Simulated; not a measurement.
# Cs2TeBr6, a composed functional: a self-consistent calculation at fixed positions

Program: an electronic-structure code (development build), plane waves with its own PAW datasets. The cell is a known structure type with other elements put in, at an estimated volume, with no exact symmetry. It was generated, and needn't be a real material.

## Input

Lengths are in Å, energies in eV and positions fractional. Keys for the starting density, mixing and convergence are left out.

```yaml
crystal:
  lattice:
    - [-0.00677829, 5.49147475, 5.49184258]
    - [5.43693069, 0.01895076, 5.46611353]
    - [5.41530991, 5.44412392, 0.04057154]
  atoms:
    - { symbol: Cs, position: [0.243261, 0.26131, 0.248658] }
    - { symbol: Cs, position: [0.748486, 0.748293, 0.751185] }
    - { symbol: Te, position: [0.99363, 0.002926, 0.002977] }
    - { symbol: Br, position: [0.756772, 0.247991, 0.235405] }
    - { symbol: Br, position: [0.240094, 0.763392, 0.237892] }
    - { symbol: Br, position: [0.245351, 0.760089, 0.761815] }
    - { symbol: Br, position: [0.771946, 0.23375, 0.760296] }
    - { symbol: Br, position: [0.250322, 0.238337, 0.754471] }
    - { symbol: Br, position: [0.76175, 0.755034, 0.241527] }
kpoints:
  mp_grid: { grid: [3, 3, 3], shift: [0.0, 0.5, 0.0] }
magnetization:
  spin_polarized: false
scf:
  occupations: { method: fermi_dirac }
  lower_state_search: "off"
hamiltonian:
  pseudopotentials: { kind: paw }
  xc: { exchange: rpbe, correlation: pbe }
basis:
  ecutwfc: 420
```

## Result

- Free energy: -35095.5632 eV per cell, -3899.5070 eV per atom (its zero depends on the PAW datasets)
- Energy extrapolated to zero smearing: -35095.5632 eV per cell
- Valence electrons: 76
- k-points at the start of the run: 14
- Spin: not polarised

Electrons near each atom are the smooth valence density's integral over a sphere (radii in Å: Cs 1.40, Te 1.40, Br 1.40). The spheres may overlap, only waves up to 11 Å⁻¹ are summed, and the values aren't ionic charges.

| Atom | Electrons |
|---|---|
| Cs 1 | 6.70 |
| Cs 2 | 6.70 |
| Te 3 | 14.00 |
| Br 4 | 6.12 |
| Br 5 | 6.12 |
| Br 6 | 6.12 |
| Br 7 | 6.15 |
| Br 8 | 6.10 |
| Br 9 | 6.11 |

Long-wave Fourier components of the smooth valence density, as the integral over the cell of the density times exp(-iG·r), in electrons:

| h k l | d, Å | Re | Im |
|---|---|---|---|
| 1 0 0 | 6.322 | 15.9 | 0.40 |
| 1 1 1 | 6.312 | 16.3 | -0.05 |
| 0 1 0 | 6.283 | 15.2 | -0.19 |
| 0 0 1 | 6.250 | 16.0 | -0.22 |
| 1 1 0 | 5.458 | 11.5 | -0.14 |
| 1 0 1 | 5.458 | 11.7 | 0.04 |
| 0 1 1 | 5.429 | 11.5 | 0.58 |
| 2 1 1 | 3.883 | 11.8 | 1.29 |
| 1 -1 0 | 3.859 | 11.7 | 0.89 |
| 1 2 1 | 3.855 | 11.7 | -0.33 |
| 1 0 -1 | 3.844 | 11.6 | 1.07 |
| 1 1 2 | 3.839 | 11.8 | 0.12 |
| 0 1 -1 | 3.836 | 11.7 | -0.64 |
| 2 0 1 | 3.305 | 7.95 | 0.71 |

This state isn't known to be the ground state.
